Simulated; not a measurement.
# W, PBE: a self-consistent calculation at fixed positions

Program: an electronic-structure code (development build), plane waves with its own PAW datasets. The system is an isolated atom, molecule or cluster in a periodic box.

## Input

Lengths are in Å, energies in eV and positions fractional. Keys for the starting density, mixing and convergence are left out.

```yaml
crystal:
  lattice:
    - [7.885872, 0.0, 0.0]
    - [0.0, 6.75462, 0.0]
    - [0.0, 0.0, 7.444721]
  atoms:
    - { symbol: W, position: [0.439682, 0.76914, 0.380567] }
kpoints:
  mp_grid: { grid: [1, 1, 1], shift: [0.0, 0.0, 0.0] }
magnetization:
  spin_polarized: false
scf:
  occupations: { method: fermi_dirac }
  lower_state_search: "off"
hamiltonian:
  pseudopotentials: { kind: paw }
  xc: pbe
basis:
  ecutwfc: 420
```

## Result

- Free energy: -10374.2127 eV per cell, -10374.2127 eV per atom (its zero depends on the PAW datasets)
- Energy extrapolated to zero smearing: -10373.8777 eV per cell
- Valence electrons: 14
- k-points at the start of the run: 1
- Spin: not polarised

Electrons near each atom are the smooth valence density's integral over a sphere (radii in Å: W 1.40). The spheres may overlap, only waves up to 11 Å⁻¹ are summed, and the values aren't ionic charges.

| Atom | Electrons |
|---|---|
| W 1 | 11.75 |

Long-wave Fourier components of the smooth valence density, as its integral over the cell times exp(-iG·r), in electrons:

| h k l | d, Å | Re | Im |
|---|---|---|---|
| 1 0 0 | 7.886 | -11.6 | -4.61 |
| 0 0 1 | 7.445 | -8.98 | -8.37 |
| 0 1 0 | 6.755 | 1.43 | 11.9 |
| 1 0 1 | 5.413 | 4.72 | 9.99 |
| 1 0 -1 | 5.413 | 10.3 | -4.01 |
| 1 1 0 | 5.130 | 2.76 | -10.4 |
| 1 -1 0 | 5.130 | -5.15 | 9.46 |
| 0 1 1 | 5.003 | 6.27 | -8.59 |
| 0 1 -1 | 5.003 | -8.13 | -6.85 |
| 1 1 1 | 4.224 | -8.19 | 5.15 |
| 1 1 -1 | 4.224 | 4.57 | 8.53 |
| 1 -1 1 | 4.224 | 9.18 | -3.05 |
| 1 -1 -1 | 4.224 | -2.40 | -9.36 |
| 2 0 0 | 3.943 | 6.73 | 6.37 |

This state isn't known to be the ground state.
